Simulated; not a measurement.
# Rh4O8Mg2, PBE: a self-consistent calculation at fixed positions

Program: an electronic-structure code (development build), plane waves with its own PAW datasets. The cell is strained, with displaced atoms. It was generated, and needn't be a real material.

## Input

Lengths are in Å, energies in eV and positions fractional. Keys for the starting density, mixing and convergence are left out.

```yaml
crystal:
  lattice:
    - [0.027559, 4.167828, 4.138362]
    - [4.219806, -0.058484, 4.224405]
    - [4.255325, 4.28939, -0.094003]
  atoms:
    - { symbol: Rh, position: [0.615659, 0.606386, 0.636256] }
    - { symbol: Rh, position: [0.134514, 0.604632, 0.654091] }
    - { symbol: Rh, position: [0.643407, 0.626588, 0.129549] }
    - { symbol: Rh, position: [0.64248, 0.122494, 0.621025] }
    - { symbol: O, position: [0.40566, 0.390117, 0.376217] }
    - { symbol: O, position: [0.375603, 0.882546, 0.852791] }
    - { symbol: O, position: [0.402728, 0.355896, 0.8732] }
    - { symbol: O, position: [0.85491, 0.398211, 0.882727] }
    - { symbol: O, position: [0.875334, 0.383014, 0.36582] }
    - { symbol: O, position: [0.886629, 0.853594, 0.862681] }
    - { symbol: O, position: [0.381445, 0.859765, 0.377374] }
    - { symbol: O, position: [0.884057, 0.849446, 0.399736] }
    - { symbol: Mg, position: [0.025085, 0.02836, 0.951095] }
    - { symbol: Mg, position: [0.242321, 0.271721, 0.262482] }
kpoints:
  mp_grid: { grid: [4, 4, 4], shift: [0.5, 0.0, 0.0] }
magnetization:
  spin_polarized: false
scf:
  occupations: { method: fermi_dirac }
  lower_state_search: "off"
hamiltonian:
  pseudopotentials: { kind: paw }
  xc: pbe
basis:
  ecutwfc: 420
```

## Result

- Free energy: -33993.8941 eV per cell, -2428.1353 eV per atom (its zero depends on the PAW datasets)
- Energy extrapolated to zero smearing: -33993.8845 eV per cell
- Valence electrons: 136
- k-points at the start of the run: 32
- Spin: not polarised

Electrons near each atom are the smooth valence density's integral over a sphere (radii in Å: Rh 1.40, O 0.95, Mg 1.40). The spheres may overlap, only waves up to 11 Å⁻¹ are summed, and the values aren't ionic charges.

| Atom | Electrons |
|---|---|
| Rh 1 | 16.60 |
| Rh 2 | 16.66 |
| Rh 3 | 16.72 |
| Rh 4 | 16.53 |
| O 5 | 5.73 |
| O 6 | 5.73 |
| O 7 | 5.74 |
| O 8 | 5.75 |
| O 9 | 5.76 |
| O 10 | 5.77 |
| O 11 | 5.67 |
| O 12 | 5.59 |
| Mg 13 | 10.51 |
| Mg 14 | 10.23 |

Long-wave Fourier components of the smooth valence density, as its integral over the cell times exp(-iG·r), in electrons:

| h k l | d, Å | Re | Im |
|---|---|---|---|
| 0 0 1 | 4.988 | -11.5 | 16.9 |
| 0 1 0 | 4.933 | -16.6 | 9.63 |
| 1 1 1 | 4.843 | -15.9 | -8.79 |
| 1 0 0 | 4.801 | -11.2 | 12.4 |
| 1 0 1 | 4.255 | 3.67 | 1.03 |
| 1 1 0 | 4.226 | 1.12 | -1.96 |
| 0 1 1 | 4.223 | -0.97 | 2.73 |
| 0 1 -1 | 3.064 | 13.0 | -1.96 |
| 1 1 2 | 3.020 | 13.8 | 0.54 |
| 1 0 -1 | 2.989 | 13.3 | -2.26 |
| 1 2 1 | 2.985 | 14.4 | -5.26 |
| 1 -1 0 | 2.975 | 13.9 | -1.63 |
| 2 1 1 | 2.937 | 14.0 | -6.47 |
| 1 0 2 | 2.604 | 19.8 | 24.0 |

This state isn't known to be the ground state.
